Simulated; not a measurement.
# Zr2Ir, r2SCAN: a self-consistent calculation at fixed positions

Program: an electronic-structure code (development build), plane waves with its own PAW datasets. The cell is a known structure type with other elements put in, then strained and with its atoms displaced. It was generated, and needn't be a real material.

## Input

Lengths are in Å, energies in eV and positions fractional. Keys for the starting density, mixing and convergence are left out.

```yaml
crystal:
  lattice:
    - [0.005264, 3.144517, 0.001082]
    - [3.146541, 0.005264, -0.015798]
    - [1.603665, 1.572989, -5.49578]
  atoms:
    - { symbol: Zr, position: [0.337148, 0.37829, 0.322781] }
    - { symbol: Zr, position: [0.616781, 0.622923, 0.674092] }
    - { symbol: Ir, position: [0.010278, 0.950089, 0.001293] }
kpoints:
  mp_grid: { grid: [6, 6, 4], shift: [0.5, 0.0, 0.0] }
magnetization:
  spin_polarized: false
scf:
  occupations: { method: fermi_dirac, width: 0.0208 }
  lower_state_search: "off"
hamiltonian:
  pseudopotentials: { kind: paw }
  xc: r2scan
basis:
  ecutwfc: 500
```

## Result

- Free energy: -20339.9778 eV per cell, -6779.9926 eV per atom (its zero depends on the PAW datasets)
- Energy extrapolated to zero smearing: -20339.9766 eV per cell
- Valence electrons: 41
- k-points at the start of the run: 72
- Spin: not polarised

Electrons near each atom are the smooth valence density's integral over a sphere (radii in Å: Zr 1.40, Ir 1.40). The spheres may overlap, only waves up to 11 Å⁻¹ are summed, and the values aren't ionic charges.

| Atom | Electrons |
|---|---|
| Zr 1 | 10.33 |
| Zr 2 | 10.29 |
| Ir 3 | 16.08 |

Long-wave Fourier components of the smooth valence density, as its integral over the cell times exp(-iG·r), in electrons:

| h k l | d, Å | Re | Im |
|---|---|---|---|
| 0 0 1 | 5.488 | 5.80 | -0.20 |
| 0 1 1 | 3.033 | 6.05 | 3.04 |
| 1 0 0 | 3.023 | 2.49 | -1.78 |
| 1 0 1 | 3.022 | 5.29 | -1.48 |
| 0 1 0 | 3.017 | 0.99 | 3.18 |
| 0 0 2 | 2.744 | 2.81 | -0.28 |
| 0 1 2 | 2.398 | 15.9 | 2.36 |
| 1 0 -1 | 2.386 | 15.8 | 0.70 |
| 1 0 2 | 2.384 | 16.0 | 0.80 |
| 0 1 -1 | 2.374 | 15.2 | 2.27 |
| 1 1 1 | 2.228 | 13.6 | 2.69 |
| 1 -1 0 | 2.220 | 13.7 | -1.41 |
| 1 1 2 | 2.069 | 0.92 | 0.58 |
| 1 -1 -1 | 2.064 | 2.03 | -2.65 |

This state isn't known to be the ground state.
